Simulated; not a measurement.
# AuOK3, PBE: a self-consistent calculation at fixed positions

Program: an electronic-structure code (development build), plane waves with its own PAW datasets. The cell is a slab in vacuum. It was generated, and needn't be a real material.

## Input

Lengths are in Å, energies in eV and positions fractional. Keys for the starting density, mixing and convergence are left out.

```yaml
crystal:
  lattice:
    - [5.249615, 0.0, 0.0]
    - [-0.037668, 5.209516, 0.0]
    - [0.0, 0.0, 20.42061867]
  atoms:
    - { symbol: Au, position: [0.018346, 0.013828, 0.56785641] }
    - { symbol: O, position: [0.491113, 0.511068, 0.43669647] }
    - { symbol: K, position: [0.500537, 0.459642, 0.56378617] }
    - { symbol: K, position: [0.00022, 0.501333, 0.4342609] }
    - { symbol: K, position: [0.464719, 0.014212, 0.43214359] }
kpoints:
  mp_grid: { grid: [4, 4, 1], shift: [0.5, 0.5, 0.0] }
magnetization:
  spin_polarized: false
scf:
  occupations: { method: fermi_dirac }
hamiltonian:
  pseudopotentials: { kind: paw }
  xc: pbe
basis:
  ecutwfc: 420
```

## Result

- Free energy: -18330.6424 eV per cell, -3666.1285 eV per atom (its zero depends on the PAW datasets)
- Energy extrapolated to zero smearing: -18330.6408 eV per cell
- Valence electrons: 52
- k-points at the start of the run: 8
- Spin: not polarised

Electrons near each atom are the smooth valence density's integral over a sphere (radii in Å: Au 1.40, O 0.95, K 1.40). The spheres may overlap, only waves up to 11 Å⁻¹ are summed, and the values aren't ionic charges.

| Atom | Electrons |
|---|---|
| Au 1 | 17.74 |
| O 2 | 5.51 |
| K 3 | 7.84 |
| K 4 | 7.87 |
| K 5 | 7.88 |

Long-wave Fourier components of the smooth valence density, as its integral over the cell times exp(-iG·r), in electrons:

| h k l | d, Å | Re | Im |
|---|---|---|---|
| 0 0 1 | 20.421 | -47.0 | 1.72 |
| 0 0 2 | 10.210 | 33.4 | -2.95 |
| 0 0 3 | 6.807 | -14.9 | 3.41 |
| 1 0 0 | 5.250 | 3.21 | -3.76 |
| 0 1 0 | 5.210 | 3.27 | -3.34 |
| 0 0 4 | 5.105 | -3.91 | -3.06 |
| 1 0 1 | 5.084 | -2.80 | 9.71 |
| 1 0 -1 | 5.084 | -2.79 | -2.93 |
| 0 1 1 | 5.048 | -1.58 | 9.34 |
| 0 1 -1 | 5.048 | -3.98 | -3.30 |
| 1 0 2 | 4.669 | 1.70 | -13.5 |
| 1 0 -2 | 4.669 | 1.67 | 8.70 |
| 0 1 2 | 4.640 | -0.66 | -13.3 |
| 0 1 -2 | 4.640 | 3.60 | 9.00 |

This state isn't known to be the ground state.
